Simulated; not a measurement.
# TmB2Co3, r2SCAN: a self-consistent calculation at fixed positions

Program: an electronic-structure code (development build), plane waves with its own PAW datasets. The cell is strained, with displaced atoms. It was generated, and needn't be a real material.

## Input

Lengths are in Å, energies in eV and positions fractional. Keys for the starting density, mixing and convergence are left out.

```yaml
crystal:
  lattice:
    - [2.442794, 4.245851, 0.007872]
    - [-2.458052, 4.254661, 0.006323]
    - [0.000937, 0.004957, 2.973603]
  atoms:
    - { symbol: Tm, position: [0.979535, 0.978371, 0.000271] }
    - { symbol: B, position: [0.33876, 0.310493, 0.991026] }
    - { symbol: B, position: [0.676422, 0.645017, 0.042528] }
    - { symbol: Co, position: [0.526005, 0.515462, 0.549667] }
    - { symbol: Co, position: [0.46192, 0.021207, 0.450152] }
    - { symbol: Co, position: [0.02019, 0.491672, 0.517483] }
kpoints:
  mp_grid: { grid: [4, 4, 6], shift: [0.5, 0.0, 0.0] }
magnetization:
  spin_polarized: false
scf:
  occupations: { method: fermi_dirac }
  lower_state_search: standard
hamiltonian:
  pseudopotentials: { kind: paw }
  xc: r2scan
basis:
  ecutwfc: 500
```

## Result

- Free energy: -28630.7434 eV per cell, -4771.7906 eV per atom (its zero depends on the PAW datasets)
- Energy extrapolated to zero smearing: -28630.5427 eV per cell
- Valence electrons: 80
- k-points at the start of the run: 48
- Spin: not polarised

Electrons near each atom are the smooth valence density's integral over a sphere (radii in Å: Tm 1.40, B 1.15, Co 1.39). The spheres may overlap, only waves up to 11 Å⁻¹ are summed, and the values aren't ionic charges.

| Atom | Electrons |
|---|---|
| Tm 1 | 21.12 |
| B 2 | 3.32 |
| B 3 | 3.31 |
| Co 4 | 17.60 |
| Co 5 | 17.66 |
| Co 6 | 17.66 |

Long-wave Fourier components of the smooth valence density, as the integral over the cell of the density times exp(-iG·r), in electrons:

| h k l | d, Å | Re | Im |
|---|---|---|---|
| 0 1 0 | 4.252 | 1.84 | 0.94 |
| 1 1 0 | 4.250 | 0.96 | 0.46 |
| 1 0 0 | 4.239 | 2.42 | -0.43 |
| 0 0 1 | 2.974 | -18.1 | 1.03 |
| 1 2 0 | 2.457 | 3.92 | 9.93 |
| 1 -1 0 | 2.450 | 5.24 | -3.31 |
| 2 1 0 | 2.449 | 3.89 | 16.1 |
| 1 1 1 | 2.440 | 23.9 | 12.2 |
| 0 1 1 | 2.438 | 23.4 | -5.33 |
| 1 0 1 | 2.437 | 21.6 | 5.24 |
| 0 1 -1 | 2.436 | 24.3 | 10.7 |
| 1 1 -1 | 2.433 | 23.5 | 0.95 |
| 1 0 -1 | 2.432 | 23.4 | 2.71 |
| 0 2 0 | 2.126 | 40.7 | -0.54 |

This state isn't known to be the ground state. Spin polarisation was switched off, and a magnetic state may lie much lower.
